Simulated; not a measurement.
# PdO, PBE: a self-consistent calculation at fixed positions

Program: an electronic-structure code (development build), plane waves with its own PAW datasets. The cell is a known structure type with other elements put in, then strained and with its atoms displaced. It was generated, and needn't be a real material.

## Input

Lengths are in Å, energies in eV and positions fractional. Keys for the starting density, mixing and convergence are left out.

```yaml
crystal:
  lattice:
    - [0.026127, 2.196726, 2.318627]
    - [2.326256, 0.018595, 2.32616]
    - [2.295628, 2.173631, 0.049223]
  atoms:
    - { symbol: Pd, position: [0.966314, 0.984684, 0.085716] }
    - { symbol: O, position: [0.534423, 0.452515, 0.532833] }
kpoints:
  mp_grid: { grid: [7, 7, 7], shift: [0.0, 0.5, 0.0] }
magnetization:
  spin_polarized: false
scf:
  occupations: { method: fermi_dirac }
  lower_state_search: "off"
hamiltonian:
  pseudopotentials: { kind: paw }
  xc: pbe
basis:
  ecutwfc: 420
```

## Result

- Free energy: -7537.6592 eV per cell, -3768.8296 eV per atom (its zero depends on the PAW datasets)
- Energy extrapolated to zero smearing: -7537.6326 eV per cell
- Valence electrons: 24
- k-points at the start of the run: 172
- Spin: not polarised

Electrons near each atom are the smooth valence density's integral over a sphere (radii in Å: Pd 1.40, O 0.95). The spheres may overlap, only waves up to 11 Å⁻¹ are summed, and the values aren't ionic charges.

| Atom | Electrons |
|---|---|
| Pd 1 | 17.22 |
| O 2 | 5.55 |

Long-wave Fourier components of the smooth valence density, as the integral over the cell of the density times exp(-iG·r), in electrons:

| h k l | d, Å | Re | Im |
|---|---|---|---|
| 1 1 1 | 2.639 | 6.17 | -1.89 |
| 0 1 0 | 2.609 | 6.46 | -0.18 |
| 1 0 0 | 2.601 | 6.17 | 3.00 |
| 0 0 1 | 2.565 | 4.87 | -4.39 |
| 0 1 1 | 2.297 | 11.6 | -3.53 |
| 1 1 0 | 2.297 | 12.0 | 3.00 |
| 1 0 1 | 2.176 | 10.9 | -4.04 |
| 1 2 1 | 1.645 | 7.34 | -0.34 |
| 1 0 -1 | 1.605 | 5.67 | 3.37 |
| 2 1 1 | 1.595 | 6.83 | -0.77 |
| 1 -1 0 | 1.581 | 6.55 | -0.42 |
| 1 1 2 | 1.578 | 5.34 | -4.00 |
| 0 1 -1 | 1.565 | 5.50 | 3.74 |
| 2 2 1 | 1.395 | 1.97 | 0.32 |

This state isn't known to be the ground state.
